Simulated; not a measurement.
# Si4As4La2, r2SCAN with spin-orbit coupling: a self-consistent calculation at fixed positions

Program: an electronic-structure code (development build), plane waves with its own PAW datasets. The cell is a known structure type with other elements put in, at an estimated volume. It was generated, and needn't be a real material.

## Input

Lengths are in Å, energies in eV and positions fractional. Keys for the starting density, mixing and convergence are left out.

```yaml
crystal:
  lattice:
    - [0.0, 4.25777, 0.0]
    - [4.35087, 0.0, 0.0]
    - [2.175435, 2.128885, -10.804764]
  atoms:
    - { symbol: Si, position: [0.606, 0.356, 0.288] }
    - { symbol: Si, position: [0.394, 0.644, 0.712] }
    - { symbol: As, position: [0.9629, 0.7129, 0.5742] }
    - { symbol: As, position: [0.0371, 0.2871, 0.4258] }
    - { symbol: As, position: [0.4619, 0.2119, 0.5762] }
    - { symbol: As, position: [0.5381, 0.7881, 0.4238] }
    - { symbol: La, position: [0.165, 0.915, 0.17] }
    - { symbol: La, position: [0.835, 0.085, 0.83] }
    - { symbol: Si, position: [0.716, 0.466, 0.068] }
    - { symbol: Si, position: [0.284, 0.534, 0.932] }
kpoints:
  mp_grid: { grid: [4, 4, 2], shift: [0.0, 0.5, 0.5] }
magnetization:
  noncollinear: true
  spin_orbit: true
scf:
  occupations: { method: fermi_dirac }
hamiltonian:
  pseudopotentials: { kind: paw_fr }
  xc: r2scan
basis:
  ecutwfc: 500
```

## Result

- Free energy: -34503.7379 eV per cell, -3450.3738 eV per atom (its zero depends on the PAW datasets)
- Energy extrapolated to zero smearing: -34503.6716 eV per cell
- Valence electrons: 98
- k-points at the start of the run: 16
- Spin: spinor wavefunctions, with every site's spin moment under 0.01 μB

Electrons near each atom are the smooth valence density's integral over a sphere (radii in Å: Si 1.40, As 1.40, La 1.40). The spheres may overlap, only waves up to 11 Å⁻¹ are summed, and the values aren't ionic charges.

| Atom | Electrons |
|---|---|
| Si 1 | 3.45 |
| Si 2 | 3.45 |
| As 3 | 14.15 |
| As 4 | 14.15 |
| As 5 | 14.19 |
| As 6 | 14.19 |
| La 7 | 8.19 |
| La 8 | 8.19 |
| Si 9 | 3.36 |
| Si 10 | 3.36 |

Long-wave Fourier components of the smooth valence density, as its integral over the cell times exp(-iG·r), in electrons:

| h k l | d, Å | Re | Im |
|---|---|---|---|
| 0 0 1 | 10.805 | -36.9 | 0.00 |
| 0 0 2 | 5.402 | 21.0 | 0.00 |
| 0 1 0 | 4.265 | 4.19 | 0.00 |
| 0 1 1 | 4.265 | 4.19 | 0.00 |
| 1 0 0 | 4.178 | 2.16 | 0.00 |
| 1 0 1 | 4.178 | -2.15 | 0.00 |
| 0 1 2 | 3.724 | -0.32 | 0.00 |
| 0 1 -1 | 3.724 | -0.32 | 0.00 |
| 1 0 2 | 3.665 | -6.81 | 0.00 |
| 1 0 -1 | 3.665 | 6.82 | 0.00 |
| 0 0 3 | 3.602 | -14.2 | 0.00 |
| 0 1 3 | 3.066 | -7.54 | 0.00 |
| 0 1 -2 | 3.066 | -7.53 | 0.00 |
| 1 0 3 | 3.033 | -4.38 | 0.00 |

This state isn't known to be the ground state.
